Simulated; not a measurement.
# Re, r2SCAN: a self-consistent calculation at fixed positions

Program: an electronic-structure code (development build), plane waves with its own PAW datasets. The system is an isolated atom, molecule or cluster in a periodic box.

## Input

Lengths are in Å, energies in eV and positions fractional. Keys for the starting density, mixing and convergence are left out.

```yaml
crystal:
  lattice:
    - [9.189905, 0.0, 0.0]
    - [0.0, 9.189905, 0.0]
    - [0.0, 0.0, 9.189905]
  atoms:
    - { symbol: Re, position: [0.5, 0.5, 0.5], spin: 5.0 }
kpoints:
  mp_grid: { grid: [1, 1, 1], shift: [0.0, 0.0, 0.0] }
magnetization:
  spin_polarized: true
scf:
  occupations: { method: fermi_dirac }
hamiltonian:
  pseudopotentials: { kind: paw }
  xc: r2scan
basis:
  ecutwfc: 500
```

## Result

- Free energy: -10873.2843 eV per cell, -10873.2843 eV per atom (its zero depends on the PAW datasets)
- Energy extrapolated to zero smearing: -10873.2843 eV per cell
- Valence electrons: 15
- k-points at the start of the run: 1
- Spin: collinear
- Total spin moment of the cell: about 5.0 μB

Electrons near each atom are the smooth valence density's integral over a sphere (radii in Å: Re 1.40). The spheres may overlap, only waves up to 11 Å⁻¹ are summed, and the values aren't ionic charges. The spin moments are the program's own, from other spheres that don't overlap.

| Atom | Electrons | Spin moment, μB |
|---|---|---|
| Re 1 | 12.92 | 5.01 |

Long-wave Fourier components of the smooth valence density, as its integral over the cell times exp(-iG·r), in electrons:

| h k l | d, Å | Re | Im |
|---|---|---|---|
| 0 0 1 | 9.190 | -13.9 | 0.00 |
| 0 1 0 | 9.190 | -13.9 | 0.00 |
| 1 0 0 | 9.190 | -13.9 | 0.00 |
| 0 1 1 | 6.498 | 12.9 | 0.00 |
| 0 1 -1 | 6.498 | 12.9 | 0.00 |
| 1 0 1 | 6.498 | 12.9 | 0.00 |
| 1 0 -1 | 6.498 | 12.9 | 0.00 |
| 1 1 0 | 6.498 | 12.9 | 0.00 |
| 1 -1 0 | 6.498 | 12.9 | 0.00 |
| 1 1 1 | 5.306 | -12.0 | 0.00 |
| 1 1 -1 | 5.306 | -12.0 | 0.00 |
| 1 -1 1 | 5.306 | -12.0 | 0.00 |
| 1 -1 -1 | 5.306 | -12.0 | 0.00 |
| 0 0 2 | 4.595 | 11.2 | 0.00 |

This state isn't known to be the ground state.
